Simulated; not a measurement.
# Lu4Zn4, a composed functional: a self-consistent calculation at fixed positions

Program: an electronic-structure code (development build), plane waves with its own PAW datasets. The cell is a known structure type with other elements put in, at an estimated volume, with no exact symmetry. It was generated, and needn't be a real material.

## Input

Lengths are in Å, energies in eV and positions fractional. Keys for the starting density, mixing and convergence are left out.

```yaml
crystal:
  lattice:
    - [3.54641447, 0.02918696, -3.49697339]
    - [0.03242885, 7.18680107, -0.02594606]
    - [3.6048321, 0.00324189, 3.55539003]
  atoms:
    - { symbol: Lu, position: [0.082525, 0.024731, 0.928746] }
    - { symbol: Lu, position: [0.992802, 0.507806, 0.017291] }
    - { symbol: Lu, position: [0.447845, 0.98138, 0.505192] }
    - { symbol: Lu, position: [0.542552, 0.496299, 0.487612] }
    - { symbol: Zn, position: [0.057035, 0.242779, 0.425645] }
    - { symbol: Zn, position: [0.952106, 0.74535, 0.506891] }
    - { symbol: Zn, position: [0.62754, 0.257546, 0.997248] }
    - { symbol: Zn, position: [0.525955, 0.718789, 0.03091] }
kpoints:
  mp_grid: { grid: [4, 3, 4], shift: [0.0, 0.0, 0.5] }
magnetization:
  spin_polarized: false
scf:
  occupations: { method: fermi_dirac }
  lower_state_search: "off"
hamiltonian:
  pseudopotentials: { kind: paw }
  xc:
    exchange: { pbe: { weight: 1.0, kappa: 0.628, mu: 0.1169 } }
    correlation: lda
basis:
  ecutwfc: 420
```

## Result

- Free energy: -71893.9531 eV per cell, -8986.7441 eV per atom (its zero depends on the PAW datasets)
- Energy extrapolated to zero smearing: -71893.8570 eV per cell
- Valence electrons: 148
- k-points at the start of the run: 24
- Spin: not polarised

Electrons near each atom are the smooth valence density's integral over a sphere (radii in Å: Lu 1.40, Zn 1.40). The spheres may overlap, only waves up to 11 Å⁻¹ are summed, and the values aren't ionic charges.

| Atom | Electrons |
|---|---|
| Lu 1 | 22.91 |
| Lu 2 | 22.95 |
| Lu 3 | 22.90 |
| Lu 4 | 22.87 |
| Zn 5 | 11.36 |
| Zn 6 | 11.32 |
| Zn 7 | 11.34 |
| Zn 8 | 11.31 |

Long-wave Fourier components of the smooth valence density, as its integral over the cell times exp(-iG·r), in electrons:

| h k l | d, Å | Re | Im |
|---|---|---|---|
| 0 1 0 | 7.186 | -2.93 | -0.48 |
| 0 0 1 | 5.063 | -1.23 | -0.14 |
| 1 0 0 | 4.980 | 1.27 | -2.20 |
| 0 1 1 | 4.141 | -5.93 | 8.04 |
| 0 1 -1 | 4.136 | -2.99 | -18.3 |
| 1 1 0 | 4.115 | -1.55 | -29.4 |
| 1 -1 0 | 4.071 | 1.61 | -17.3 |
| 0 2 0 | 3.593 | 37.5 | -6.46 |
| 1 0 1 | 3.575 | 40.5 | 5.89 |
| 1 0 -1 | 3.526 | 33.6 | -2.06 |
| 1 1 1 | 3.213 | 4.66 | 5.60 |
| 1 -1 1 | 3.189 | -2.73 | 9.41 |
| 1 1 -1 | 3.175 | 7.03 | -8.88 |
| 1 -1 -1 | 3.156 | -18.6 | -0.66 |

This state isn't known to be the ground state.
